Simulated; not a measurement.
# BiF6Mg, r2SCAN: a self-consistent calculation at fixed positions

Program: an electronic-structure code (development build), plane waves with its own PAW datasets. The cell is a known structure type with other elements put in, then strained and with its atoms displaced. It was generated, and needn't be a real material.

## Input

Lengths are in Å, energies in eV and positions fractional. Keys for the starting density, mixing and convergence are left out.

```yaml
crystal:
  lattice:
    - [5.516104, 0.051856, 0.017819]
    - [-2.713143, 4.664053, -0.072326]
    - [-0.014606, -3.189666, 4.714236]
  atoms:
    - { symbol: Bi, position: [0.006063, 0.989489, 0.995754] }
    - { symbol: F, position: [0.241017, 0.927423, 0.765669] }
    - { symbol: F, position: [0.851277, 0.103861, 0.763362] }
    - { symbol: F, position: [0.660093, 0.496871, 0.765848] }
    - { symbol: F, position: [0.739178, 0.083242, 0.245228] }
    - { symbol: F, position: [0.150605, 0.921091, 0.27097] }
    - { symbol: F, position: [0.339771, 0.488366, 0.264144] }
    - { symbol: Mg, position: [0.502623, 0.996311, 0.514301] }
kpoints:
  mp_grid: { grid: [4, 5, 4], shift: [0.0, 0.5, 0.0] }
magnetization:
  spin_polarized: false
scf:
  occupations: { method: cold, width: 0.2155 }
  lower_state_search: "off"
hamiltonian:
  pseudopotentials: { kind: paw }
  xc: r2scan
basis:
  ecutwfc: 500
```

## Result

- Free energy: -19199.2846 eV per cell, -2399.9106 eV per atom (its zero depends on the PAW datasets)
- Energy extrapolated to zero smearing: -19199.2750 eV per cell
- Valence electrons: 67
- k-points at the start of the run: 42
- Spin: not polarised

Electrons near each atom are the smooth valence density's integral over a sphere (radii in Å: Bi 1.40, F 0.96, Mg 1.40). The spheres may overlap, only waves up to 11 Å⁻¹ are summed, and the values aren't ionic charges.

| Atom | Electrons |
|---|---|
| Bi 1 | 13.42 |
| F 2 | 6.85 |
| F 3 | 6.78 |
| F 4 | 6.80 |
| F 5 | 6.74 |
| F 6 | 6.77 |
| F 7 | 6.80 |
| Mg 8 | 9.42 |

Long-wave Fourier components of the smooth valence density, as its integral over the cell times exp(-iG·r), in electrons:

| h k l | d, Å | Re | Im |
|---|---|---|---|
| 0 0 1 | 4.671 | 3.21 | 0.94 |
| 1 0 0 | 4.525 | 3.12 | -0.24 |
| 0 1 -1 | 4.482 | 2.28 | -0.61 |
| 1 -1 0 | 4.442 | 4.16 | -1.56 |
| 1 0 -1 | 3.971 | 25.2 | 0.75 |
| 1 -1 1 | 3.947 | 25.6 | -2.08 |
| 0 1 0 | 3.848 | 26.0 | -0.96 |
| 0 1 -2 | 2.843 | 7.18 | 2.48 |
| 1 0 1 | 2.818 | 7.05 | 1.33 |
| 1 -1 -1 | 2.786 | 6.07 | -0.39 |
| 2 -1 0 | 2.758 | 0.91 | -3.58 |
| 1 1 -1 | 2.742 | -0.41 | -1.08 |
| 1 -2 1 | 2.697 | 1.51 | -0.34 |
| 1 -1 2 | 2.430 | 0.26 | 2.50 |

This state isn't known to be the ground state.
